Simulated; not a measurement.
# Cd2Sb4Se6Ru4, PBE: a self-consistent calculation at fixed positions

Program: an electronic-structure code (development build), plane waves with its own PAW datasets. The cell is disordered. It was generated, and needn't be a real material.

## Input

Lengths are in Å, energies in eV and positions fractional. Keys for the starting density, mixing and convergence are left out.

```yaml
crystal:
  lattice:
    - [8.082705, 1.520692, 0.848449]
    - [0.04503, 7.858601, -0.760747]
    - [1.305396, -0.177287, 6.731085]
  atoms:
    - { symbol: Cd, position: [0.241906, 0.562717, 0.272699] }
    - { symbol: Cd, position: [0.729536, 0.834278, 0.533111] }
    - { symbol: Sb, position: [0.515418, 0.330743, 0.767747] }
    - { symbol: Sb, position: [0.256831, 0.222647, 0.560941] }
    - { symbol: Sb, position: [0.433989, 0.8637, 0.293543] }
    - { symbol: Sb, position: [0.579453, 0.521787, 0.405306] }
    - { symbol: Se, position: [0.249246, 0.123778, 0.962221] }
    - { symbol: Se, position: [0.171721, 0.555508, 0.870642] }
    - { symbol: Se, position: [0.44869, 0.713097, 0.8744] }
    - { symbol: Se, position: [0.658029, 0.138527, 0.331217] }
    - { symbol: Se, position: [0.593498, 0.035424, 0.961325] }
    - { symbol: Se, position: [0.088784, 0.883824, 0.700907] }
    - { symbol: Ru, position: [0.885417, 0.307849, 0.03084] }
    - { symbol: Ru, position: [0.80308, 0.678838, 0.909217] }
    - { symbol: Ru, position: [0.018291, 0.899059, 0.156515] }
    - { symbol: Ru, position: [0.894507, 0.310272, 0.501121] }
kpoints:
  mp_grid: { grid: [3, 3, 3], shift: [0.0, 0.0, 0.5] }
magnetization:
  spin_polarized: false
scf:
  occupations: { method: fermi_dirac }
  lower_state_search: "off"
hamiltonian:
  pseudopotentials: { kind: paw }
  xc: pbe
basis:
  ecutwfc: 420
```

## Result

- Free energy: -98761.6016 eV per cell, -6172.6001 eV per atom (its zero depends on the PAW datasets)
- Energy extrapolated to zero smearing: -98761.2419 eV per cell
- Valence electrons: 260
- k-points at the start of the run: 14
- Spin: not polarised

Electrons near each atom are the smooth valence density's integral over a sphere (radii in Å: Cd 1.40, Sb 1.40, Se 1.40, Ru 1.40). The spheres may overlap, only waves up to 11 Å⁻¹ are summed, and the values aren't ionic charges.

| Atom | Electrons |
|---|---|
| Cd 1 | 18.55 |
| Cd 2 | 18.58 |
| Sb 3 | 12.94 |
| Sb 4 | 12.90 |
| Sb 5 | 12.93 |
| Sb 6 | 12.97 |
| Se 7 | 14.75 |
| Se 8 | 14.80 |
| Se 9 | 14.82 |
| Se 10 | 14.84 |
| Se 11 | 14.84 |
| Se 12 | 14.65 |
| Ru 13 | 14.50 |
| Ru 14 | 14.52 |
| Ru 15 | 14.52 |
| Ru 16 | 14.53 |

Long-wave Fourier components of the smooth valence density, as its integral over the cell times exp(-iG·r), in electrons:

| h k l | d, Å | Re | Im |
|---|---|---|---|
| 1 0 0 | 7.733 | -12.6 | -0.28 |
| 0 1 0 | 7.642 | 6.65 | 9.10 |
| 0 0 1 | 6.473 | 11.2 | 5.95 |
| 1 1 0 | 6.166 | 1.61 | 9.88 |
| 1 0 1 | 5.957 | 13.6 | -14.3 |
| 0 1 -1 | 5.445 | 6.31 | 11.9 |
| 1 -1 0 | 4.915 | -5.22 | 14.0 |
| 1 1 1 | 4.713 | -3.46 | -17.2 |
| 1 -1 1 | 4.684 | 3.71 | 20.3 |
| 0 1 1 | 4.552 | 1.96 | 4.05 |
| 1 0 -1 | 4.344 | 1.66 | -19.4 |
| 1 1 -1 | 4.252 | -7.15 | 15.6 |
| 2 0 1 | 3.894 | 19.2 | 12.3 |
| 2 0 0 | 3.866 | -15.3 | -17.3 |

This state isn't known to be the ground state.
